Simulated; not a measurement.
# Ru2Ir3Lu, PBE: a self-consistent calculation at fixed positions

Program: an electronic-structure code (development build), plane waves with its own PAW datasets. The cell is a known structure type with other elements put in, at an estimated volume. It was generated, and needn't be a real material.

## Input

Lengths are in Å, energies in eV and positions fractional. Keys for the starting density, mixing and convergence are left out.

```yaml
crystal:
  lattice:
    - [5.832598, 0.0, 0.0]
    - [-2.916299, 5.05118, 0.0]
    - [0.0, 0.0, 3.276092]
  atoms:
    - { symbol: Ru, position: [0.3333, 0.6667, 0.0] }
    - { symbol: Ru, position: [0.6666, 0.3333, 0.0] }
    - { symbol: Ir, position: [0.5, 0.0, 0.5] }
    - { symbol: Ir, position: [0.5, 0.5, 0.5] }
    - { symbol: Ir, position: [0.0, 0.5, 0.5] }
    - { symbol: Lu, position: [0.0, 0.0, 0.0] }
kpoints:
  mp_grid: { grid: [4, 4, 6], shift: [0.0, 0.0, 0.0] }
magnetization:
  spin_polarized: false
scf:
  occupations: { method: cold, width: 0.1027 }
  lower_state_search: "off"
hamiltonian:
  pseudopotentials: { kind: paw }
  xc: pbe
basis:
  ecutwfc: 420
```

## Result

- Free energy: -62289.6922 eV per cell, -10381.6154 eV per atom (its zero depends on the PAW datasets)
- Energy extrapolated to zero smearing: -62289.6947 eV per cell
- Valence electrons: 108
- k-points at the start of the run: 28
- Spin: not polarised

Electrons near each atom are the smooth valence density's integral over a sphere (radii in Å: Ru 1.40, Ir 1.40, Lu 1.40). The spheres may overlap, only waves up to 11 Å⁻¹ are summed, and the values aren't ionic charges.

| Atom | Electrons |
|---|---|
| Ru 1 | 16.33 |
| Ru 2 | 16.33 |
| Ir 3 | 16.56 |
| Ir 4 | 16.56 |
| Ir 5 | 16.56 |
| Lu 6 | 22.75 |

Long-wave Fourier components of the smooth valence density, as its integral over the cell times exp(-iG·r), in electrons:

| h k l | d, Å | Re | Im |
|---|---|---|---|
| 0 1 0 | 5.051 | -5.79 | 0.00 |
| 1 0 0 | 5.051 | -5.79 | 0.00 |
| 1 -1 0 | 5.051 | -5.79 | 0.00 |
| 0 0 1 | 3.276 | 6.50 | 0.00 |
| 1 1 0 | 2.916 | 26.0 | 0.01 |
| 1 -2 0 | 2.916 | 26.0 | 0.01 |
| 2 -1 0 | 2.916 | 26.0 | 0.01 |
| 0 1 1 | 2.749 | 16.3 | 0.00 |
| 0 1 -1 | 2.749 | 16.3 | 0.00 |
| 1 0 1 | 2.749 | 16.3 | 0.00 |
| 1 0 -1 | 2.749 | 16.3 | 0.00 |
| 1 -1 1 | 2.749 | 16.3 | 0.00 |
| 1 -1 -1 | 2.749 | 16.3 | 0.00 |
| 0 2 0 | 2.526 | 31.8 | 0.00 |

This state isn't known to be the ground state.
